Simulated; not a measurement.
# Mo2Pt4Tl6, LDA: a self-consistent calculation at fixed positions

Program: an electronic-structure code (development build), plane waves with its own PAW datasets. The cell is a known structure type with other elements put in, at an estimated volume. It was generated, and needn't be a real material.

## Input

Lengths are in Å, energies in eV and positions fractional. Keys for the starting density, mixing and convergence are left out.

```yaml
crystal:
  lattice:
    - [3.96963246, 0.0, 0.0]
    - [0.0, 10.42555169, 0.0]
    - [0.0, 0.0, 6.246055]
  atoms:
    - { symbol: Mo, position: [0.0, 0.60503, 0.0003] }
    - { symbol: Mo, position: [0.0, 0.39497, 0.5003] }
    - { symbol: Pt, position: [0.5, 0.03196, 0.0] }
    - { symbol: Pt, position: [0.5, 0.96804, 0.5] }
    - { symbol: Pt, position: [0.0, 0.28522, 0.003] }
    - { symbol: Pt, position: [0.0, 0.71478, 0.503] }
    - { symbol: Tl, position: [0.5, 0.2218, 0.6822] }
    - { symbol: Tl, position: [0.5, 0.7782, 0.1822] }
    - { symbol: Tl, position: [0.5, 0.4328, 0.1676] }
    - { symbol: Tl, position: [0.5, 0.5672, 0.6676] }
    - { symbol: Tl, position: [0.0, 0.131, 0.3482] }
    - { symbol: Tl, position: [0.0, 0.869, 0.8482] }
kpoints:
  mp_grid: { grid: [5, 2, 3], shift: [0.0, 0.0, 0.5] }
magnetization:
  spin_polarized: false
scf:
  occupations: { method: fermi_dirac, width: 0.0355 }
  lower_state_search: "off"
hamiltonian:
  pseudopotentials: { kind: paw }
  xc: lda
basis:
  ecutwfc: 420
```

## Result

- Free energy: -125539.0695 eV per cell, -10461.5891 eV per atom (its zero depends on the PAW datasets)
- Energy extrapolated to zero smearing: -125539.0444 eV per cell
- Valence electrons: 178
- k-points at the start of the run: 12
- Spin: not polarised

Electrons near each atom are the smooth valence density's integral over a sphere (radii in Å: Mo 1.40, Pt 1.40, Tl 1.40). The spheres may overlap, only waves up to 11 Å⁻¹ are summed, and the values aren't ionic charges.

| Atom | Electrons |
|---|---|
| Mo 1 | 12.37 |
| Mo 2 | 12.37 |
| Pt 3 | 16.82 |
| Pt 4 | 16.82 |
| Pt 5 | 16.89 |
| Pt 6 | 16.89 |
| Tl 7 | 11.43 |
| Tl 8 | 11.43 |
| Tl 9 | 11.52 |
| Tl 10 | 11.52 |
| Tl 11 | 11.42 |
| Tl 12 | 11.42 |

Long-wave Fourier components of the smooth valence density, as its integral over the cell times exp(-iG·r), in electrons:

| h k l | d, Å | Re | Im |
|---|---|---|---|
| 0 1 0 | 10.426 | 3.91 | 0.00 |
| 0 1 1 | 5.358 | -1.72 | -8.79 |
| 0 1 -1 | 5.358 | 1.72 | -8.79 |
| 0 2 0 | 5.213 | -1.03 | 0.00 |
| 0 2 1 | 4.002 | 2.93 | 1.39 |
| 0 2 -1 | 4.002 | -2.93 | 1.39 |
| 1 0 0 | 3.970 | 1.82 | 0.00 |
| 1 1 0 | 3.710 | -21.6 | 0.00 |
| 1 -1 0 | 3.710 | -21.6 | 0.00 |
| 0 3 0 | 3.475 | 17.2 | 0.00 |
| 1 1 1 | 3.190 | -17.1 | -4.62 |
| 1 1 -1 | 3.190 | 17.1 | -4.62 |
| 1 -1 1 | 3.190 | 17.1 | 4.62 |
| 1 -1 -1 | 3.190 | -17.1 | 4.62 |

This state isn't known to be the ground state.
